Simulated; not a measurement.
# Ag2La2, r2SCAN0: a self-consistent calculation at fixed positions

Program: an electronic-structure code (development build), plane waves with its own PAW datasets. The cell is strained, with displaced atoms. It was generated, and needn't be a real material.

## Input

Lengths are in Å, energies in eV and positions fractional. Keys for the starting density, mixing and convergence are left out.

```yaml
crystal:
  lattice:
    - [7.714432, 0.01434, -0.01249]
    - [0.00717, 3.778434, 0.000965]
    - [-0.006245, 0.000965, 3.799637]
  atoms:
    - { symbol: Ag, position: [0.963986, 0.050861, 0.102401] }
    - { symbol: Ag, position: [0.460509, 0.983844, 0.939936] }
    - { symbol: La, position: [0.27256, 0.425735, 0.479549] }
    - { symbol: La, position: [0.778418, 0.608972, 0.512431] }
kpoints:
  mp_grid: { grid: [2, 3, 3], shift: [0, 0, 0] }
magnetization:
  spin_polarized: false
scf:
  occupations: { method: fermi_dirac }
hamiltonian:
  pseudopotentials: { kind: paw }
  xc: r2scan0
basis:
  ecutwfc: 500
```

## Result

The hybrid ran on the mesh above. Its free energy and density were then corrected to a 3×5×5 mesh, by adding the change that an r2SCAN run showed between the two meshes.

- Free energy: -27735.7299 eV per cell, -6933.9325 eV per atom (its zero depends on the PAW datasets)
- Valence electrons: 60
- k-points at the start of the run: 10
- Spin: not polarised

Electrons near each atom are the smooth valence density's integral over a sphere (radii in Å: Ag 1.40, La 1.40). The spheres may overlap, only waves up to 11 Å⁻¹ are summed, and the values aren't ionic charges.

| Atom | Electrons |
|---|---|
| Ag 1 | 18.25 |
| Ag 2 | 18.21 |
| La 3 | 8.18 |
| La 4 | 8.19 |

Long-wave Fourier components of the smooth valence density, as its integral over the cell times exp(-iG·r), in electrons:

| h k l | d, Å | Re | Im |
|---|---|---|---|
| 1 0 0 | 7.714 | 0.42 | -0.43 |
| 2 0 0 | 3.857 | 15.6 | 17.1 |
| 0 0 1 | 3.800 | 14.4 | -3.67 |
| 0 1 0 | 3.778 | 19.3 | -2.12 |
| 1 0 -1 | 3.413 | -4.03 | 12.2 |
| 1 0 1 | 3.404 | 0.27 | -13.5 |
| 1 1 0 | 3.398 | -4.24 | -4.57 |
| 1 -1 0 | 3.388 | 3.04 | 4.84 |
| 2 0 -1 | 2.711 | 22.9 | 9.54 |
| 2 1 0 | 2.704 | 25.9 | 5.91 |
| 2 0 1 | 2.703 | 24.9 | 4.84 |
| 2 -1 0 | 2.694 | 24.3 | 11.4 |
| 0 1 1 | 2.680 | 21.6 | -4.55 |
| 0 1 -1 | 2.679 | 27.6 | -0.22 |

This state isn't known to be the ground state.
